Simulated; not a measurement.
# GaH2, PBE: a self-consistent calculation at fixed positions

Program: an electronic-structure code (development build), plane waves with its own PAW datasets. The system is an isolated atom, molecule or cluster in a periodic box.

## Input

Lengths are in Å, energies in eV and positions fractional. Keys for the starting density, mixing and convergence are left out.

```yaml
crystal:
  lattice:
    - [13.539183, 0.0, 0.0]
    - [0.0, 13.539183, 0.0]
    - [0.0, 0.0, 13.539183]
  atoms:
    - { symbol: Ga, position: [0.5, 0.5, 0.5] }
    - { symbol: H, position: [0.5, 0.5, 0.613487525] }
    - { symbol: H, position: [0.5, 0.5, 0.386512475] }
kpoints:
  mp_grid: { grid: [1, 1, 1], shift: [0.0, 0.0, 0.0] }
magnetization:
  spin_polarized: true
scf:
  occupations: { method: fermi_dirac }
hamiltonian:
  pseudopotentials: { kind: paw }
  xc: pbe
basis:
  ecutwfc: 420
```

## Result

- Free energy: -3811.5942 eV per cell, -1270.5314 eV per atom (its zero depends on the PAW datasets)
- Energy extrapolated to zero smearing: -3811.5248 eV per cell
- Valence electrons: 15
- k-points at the start of the run: 1
- Spin: collinear
- Total spin moment of the cell: about 1.0 μB

Electrons near each atom are the smooth valence density's integral over a sphere (radii in Å: Ga 1.40, H 0.66). The spheres may overlap, only waves up to 11 Å⁻¹ are summed, and the values aren't ionic charges. The spin moments are the program's own, from other spheres that don't overlap.

| Atom | Electrons | Spin moment, μB |
|---|---|---|
| Ga 1 | 12.05 | 0.02 |
| H 2 | 0.64 | -0.01 |
| H 3 | 0.64 | -0.01 |

Long-wave Fourier components of the smooth valence density, as its integral over the cell times exp(-iG·r), in electrons:

| h k l | d, Å | Re | Im |
|---|---|---|---|
| 0 0 1 | 13.539 | -14.2 | 0.00 |
| 0 1 0 | 13.539 | -14.6 | 0.00 |
| 1 0 0 | 13.539 | -14.6 | 0.00 |
| 0 1 1 | 9.574 | 13.8 | 0.00 |
| 0 1 -1 | 9.574 | 13.8 | 0.00 |
| 1 0 1 | 9.574 | 13.8 | 0.00 |
| 1 0 -1 | 9.574 | 13.8 | 0.00 |
| 1 1 0 | 9.574 | 14.3 | 0.00 |
| 1 -1 0 | 9.574 | 14.3 | 0.00 |
| 1 1 1 | 7.817 | -13.5 | 0.00 |
| 1 1 -1 | 7.817 | -13.5 | 0.00 |
| 1 -1 1 | 7.817 | -13.5 | 0.00 |
| 1 -1 -1 | 7.817 | -13.5 | 0.00 |
| 0 0 2 | 6.770 | 12.1 | 0.00 |

This state isn't known to be the ground state.
